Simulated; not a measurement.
# MgZnAg2, PBE0 with spin-orbit coupling: a self-consistent calculation at fixed positions

Program: an electronic-structure code (development build), plane waves with its own PAW datasets. The cell is strained, with displaced atoms. It was generated, and needn't be a real material.

## Input

Lengths are in Å, energies in eV and positions fractional. Keys for the starting density, mixing and convergence are left out.

```yaml
crystal:
  lattice:
    - [0.073452, 3.127682, 3.124355]
    - [3.208713, -0.010813, 3.208619]
    - [3.14112, 3.144354, 0.056779]
  atoms:
    - { symbol: Mg, position: [0.995808, 0.002973, 0.95946] }
    - { symbol: Zn, position: [0.444753, 0.51765, 0.517074] }
    - { symbol: Ag, position: [0.302976, 0.277998, 0.12925] }
    - { symbol: Ag, position: [0.713621, 0.809065, 0.709372] }
kpoints:
  mp_grid: { grid: [3, 3, 3], shift: [0, 0, 0] }
magnetization:
  noncollinear: true
  spin_orbit: true
scf:
  occupations: { method: fermi_dirac }
hamiltonian:
  pseudopotentials: { kind: paw_fr }
  xc: pbe0
basis:
  ecutwfc: 420
```

## Result

The hybrid ran on the mesh above. Its free energy and density were then corrected to a 5×5×5 mesh, by adding the change that a PBE run showed between the two meshes.

- Free energy: -20426.7686 eV per cell, -5106.6921 eV per atom (its zero depends on the PAW datasets)
- Valence electrons: 60
- k-points at the start of the run: 14
- Spin: spinor wavefunctions, with every site's spin moment under 0.01 μB

Electrons near each atom are the smooth valence density's integral over a sphere (radii in Å: Mg 1.40, Zn 1.40, Ag 1.40). The spheres may overlap, only waves up to 11 Å⁻¹ are summed, and the values aren't ionic charges.

| Atom | Electrons |
|---|---|
| Mg 1 | 9.29 |
| Zn 2 | 11.60 |
| Ag 3 | 18.38 |
| Ag 4 | 18.30 |

Long-wave Fourier components of the smooth valence density, as its integral over the cell times exp(-iG·r), in electrons:

| h k l | d, Å | Re | Im |
|---|---|---|---|
| 0 1 0 | 3.687 | 1.15 | 0.14 |
| 1 1 1 | 3.670 | -3.73 | 0.45 |
| 0 0 1 | 3.583 | 4.41 | 6.36 |
| 1 0 0 | 3.557 | -8.85 | -2.51 |
| 1 0 1 | 3.141 | -8.05 | -7.43 |
| 0 1 1 | 3.136 | -8.33 | -5.87 |
| 1 1 0 | 3.136 | -8.62 | 10.3 |
| 1 2 1 | 2.269 | 32.2 | -0.16 |
| 0 1 -1 | 2.229 | 26.2 | -14.9 |
| 1 1 2 | 2.222 | 26.2 | 14.6 |
| 1 -1 0 | 2.217 | 29.5 | 7.21 |
| 2 1 1 | 2.209 | 30.3 | 7.28 |
| 1 0 -1 | 2.169 | 25.4 | -6.81 |
| 1 2 0 | 1.919 | 0.61 | -1.62 |

This state isn't known to be the ground state.
